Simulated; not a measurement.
# CrBr2, HSE06: a self-consistent calculation at fixed positions

Program: an electronic-structure code (development build), plane waves with its own PAW datasets. The cell is a known structure type with other elements put in, at an estimated volume. It was generated, and needn't be a real material.

## Input

Lengths are in Å, energies in eV and positions fractional. Keys for the starting density, mixing and convergence are left out.

```yaml
crystal:
  lattice:
    - [3.917306, 0.0, 0.0]
    - [-1.958653, 3.392487, 0.0]
    - [0.0, -2.261655, 6.23904]
  atoms:
    - { symbol: Cr, position: [0.0, 0.0, 0.0], spin: 3.0 }
    - { symbol: Br, position: [0.25, 0.5, 0.75] }
    - { symbol: Br, position: [0.75, 0.5, 0.25] }
kpoints:
  mp_grid: { grid: [5, 6, 3], shift: [0, 0, 0] }
magnetization:
  spin_polarized: true
scf:
  occupations: { method: fermi_dirac }
hamiltonian:
  pseudopotentials: { kind: paw }
  xc: hse06
basis:
  ecutwfc: 420
```

## Result

- Free energy: -8949.7838 eV per cell, -2983.2613 eV per atom (its zero depends on the PAW datasets)
- Energy extrapolated to zero smearing: -8949.7838 eV per cell
- Valence electrons: 28
- k-points at the start of the run: 46
- Spin: collinear
- Total spin moment of the cell: about 4.0 μB

Electrons near each atom are the smooth valence density's integral over a sphere (radii in Å: Cr 1.40, Br 1.40). The spheres may overlap, only waves up to 11 Å⁻¹ are summed, and the values aren't ionic charges. The spin moments are the program's own, from other spheres that don't overlap.

| Atom | Electrons | Spin moment, μB |
|---|---|---|
| Cr 1 | 12.71 | 3.70 |
| Br 2 | 6.11 | -0.01 |
| Br 3 | 6.11 | -0.01 |

Long-wave Fourier components of the smooth valence density, as its integral over the cell times exp(-iG·r), in electrons:

| h k l | d, Å | Re | Im |
|---|---|---|---|
| 0 0 1 | 6.239 | 12.4 | 0.00 |
| 1 0 0 | 3.338 | 9.90 | 0.00 |
| 1 -1 0 | 3.338 | 9.87 | 0.00 |
| 0 1 -1 | 3.338 | 9.87 | 0.00 |
| 1 0 -1 | 3.189 | 3.29 | 0.00 |
| 1 -1 1 | 3.189 | 3.29 | 0.00 |
| 0 1 0 | 3.189 | 3.29 | 0.00 |
| 0 0 2 | 3.119 | 3.45 | 0.00 |
| 1 0 1 | 2.747 | 13.7 | 0.00 |
| 0 1 -2 | 2.747 | 13.5 | 0.00 |
| 1 -1 -1 | 2.747 | 13.5 | 0.00 |
| 1 0 -2 | 2.514 | 8.15 | 0.00 |
| 0 1 1 | 2.514 | 8.20 | 0.00 |
| 1 -1 2 | 2.514 | 8.20 | 0.00 |

This state isn't known to be the ground state.
